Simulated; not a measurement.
# Ni4Ho2Si4, LDA: a self-consistent calculation at fixed positions

Program: an electronic-structure code (development build), plane waves with its own PAW datasets. The cell is strained, with displaced atoms. It was generated, and needn't be a real material.

## Input

Lengths are in Å, energies in eV and positions fractional. Keys for the starting density, mixing and convergence are left out.

```yaml
crystal:
  lattice:
    - [-2.002389, 5.881608, 4.560339]
    - [3.86293, -0.063782, 0.02046]
    - [1.874826, 2.02753, -4.696143]
  atoms:
    - { symbol: Ni, position: [0.381486, 0.284429, 0.894624] }
    - { symbol: Ni, position: [0.888274, 0.225488, 0.402646] }
    - { symbol: Ni, position: [0.126363, 0.759016, 0.592434] }
    - { symbol: Ni, position: [0.624817, 0.73743, 0.119225] }
    - { symbol: Ho, position: [0.994617, 0.060035, 0.990358] }
    - { symbol: Ho, position: [0.49042, 0.921907, 0.505298] }
    - { symbol: Si, position: [0.187957, 0.404664, 0.429016] }
    - { symbol: Si, position: [0.706436, 0.370878, 0.917434] }
    - { symbol: Si, position: [0.295366, 0.578829, 0.114248] }
    - { symbol: Si, position: [0.782964, 0.5424, 0.57764] }
kpoints:
  mp_grid: { grid: [3, 5, 4], shift: [0.0, 0.5, 0.0] }
magnetization:
  spin_polarized: false
scf:
  occupations: { method: fermi_dirac }
  lower_state_search: "off"
hamiltonian:
  pseudopotentials: { kind: paw }
  xc: lda
basis:
  ecutwfc: 420
```

## Result

- Free energy: -47728.3485 eV per cell, -4772.8348 eV per atom (its zero depends on the PAW datasets)
- Energy extrapolated to zero smearing: -47727.6487 eV per cell
- Valence electrons: 130
- k-points at the start of the run: 31
- Spin: not polarised

Electrons near each atom are the smooth valence density's integral over a sphere (radii in Å: Ni 1.38, Ho 1.40, Si 1.40). The spheres may overlap, only waves up to 11 Å⁻¹ are summed, and the values aren't ionic charges.

| Atom | Electrons |
|---|---|
| Ni 1 | 17.90 |
| Ni 2 | 18.05 |
| Ni 3 | 18.02 |
| Ni 4 | 17.93 |
| Ho 5 | 19.16 |
| Ho 6 | 19.18 |
| Si 7 | 4.44 |
| Si 8 | 4.07 |
| Si 9 | 4.05 |
| Si 10 | 4.12 |

Long-wave Fourier components of the smooth valence density, as the integral over the cell of the density times exp(-iG·r), in electrons:

| h k l | d, Å | Re | Im |
|---|---|---|---|
| 1 0 0 | 7.190 | 0.50 | -0.99 |
| 0 0 1 | 4.975 | -2.62 | -0.17 |
| 1 0 -1 | 4.670 | -26.5 | 2.59 |
| 1 0 1 | 3.685 | 15.8 | 2.41 |
| 2 0 0 | 3.595 | 28.0 | 2.13 |
| 0 1 0 | 3.581 | 20.5 | 1.05 |
| 1 -1 -1 | 3.556 | 30.8 | 0.04 |
| 1 -1 0 | 3.469 | 4.99 | 15.2 |
| 0 1 1 | 3.373 | -1.60 | -13.8 |
| 2 0 -1 | 3.333 | 1.89 | 0.22 |
| 2 -1 -1 | 3.029 | -3.98 | 4.80 |
| 1 1 0 | 2.994 | 6.42 | -10.4 |
| 2 -1 0 | 2.807 | -24.5 | 3.48 |
| 1 1 1 | 2.718 | -24.5 | 6.05 |

This state isn't known to be the ground state. Spin polarisation was switched off, and a magnetic state may lie much lower.
